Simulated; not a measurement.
# Ga2MnRh, a composed functional: a self-consistent calculation at fixed positions

Program: an electronic-structure code (development build), plane waves with its own PAW datasets. The cell is a known structure type with other elements put in, then strained and with its atoms displaced. It was generated, and needn't be a real material.

## Input

Lengths are in Å, energies in eV and positions fractional. Keys for the starting density, mixing and convergence are left out.

```yaml
crystal:
  lattice:
    - [0.104839, 2.861687, 2.925041]
    - [3.054281, 0.040233, 2.989647]
    - [3.003844, 2.875855, 0.09067]
  atoms:
    - { symbol: Ga, position: [0.254445, 0.249828, 0.221559] }
    - { symbol: Ga, position: [0.73452, 0.731877, 0.780538] }
    - { symbol: Mn, position: [0.493398, 0.516283, 0.490907] }
    - { symbol: Rh, position: [0.967808, 0.042873, 0.013039] }
kpoints:
  mp_grid: { grid: [6, 5, 5], shift: [0.0, 0.5, 0.5] }
magnetization:
  spin_polarized: false
scf:
  occupations: { method: fermi_dirac, width: 0.0108 }
  lower_state_search: "off"
hamiltonian:
  pseudopotentials: { kind: paw }
  xc: { exchange: r2scan, correlation: pbe }
basis:
  ecutwfc: 500
```

## Result

- Free energy: -17897.7503 eV per cell, -4474.4376 eV per atom (its zero depends on the PAW datasets)
- Energy extrapolated to zero smearing: -17897.7496 eV per cell
- Valence electrons: 58
- k-points at the start of the run: 76
- Spin: not polarised

Electrons near each atom are the smooth valence density's integral over a sphere (radii in Å: Ga 1.40, Mn 1.40, Rh 1.40). The spheres may overlap, only waves up to 11 Å⁻¹ are summed, and the values aren't ionic charges.

| Atom | Electrons |
|---|---|
| Ga 1 | 12.70 |
| Ga 2 | 12.70 |
| Mn 3 | 14.94 |
| Rh 4 | 16.75 |

Long-wave Fourier components of the smooth valence density, as its integral over the cell times exp(-iG·r), in electrons:

| h k l | d, Å | Re | Im |
|---|---|---|---|
| 1 1 1 | 3.450 | -0.81 | -1.86 |
| 0 1 0 | 3.387 | -0.89 | -2.08 |
| 0 0 1 | 3.313 | 4.06 | -1.63 |
| 1 0 0 | 3.292 | -0.91 | 1.85 |
| 0 1 1 | 2.973 | 2.50 | -5.11 |
| 1 1 0 | 2.909 | 3.03 | -3.00 |
| 1 0 1 | 2.848 | 2.75 | 1.76 |
| 1 2 1 | 2.136 | 29.1 | -1.76 |
| 1 1 2 | 2.076 | 28.4 | -0.10 |
| 2 1 1 | 2.044 | 28.5 | 2.35 |
| 1 -1 0 | 2.038 | 27.7 | 3.88 |
| 0 1 -1 | 2.027 | 27.7 | -1.59 |
| 1 0 -1 | 2.027 | 27.6 | 2.34 |
| 1 2 2 | 1.820 | 0.69 | -2.06 |

This state isn't known to be the ground state.
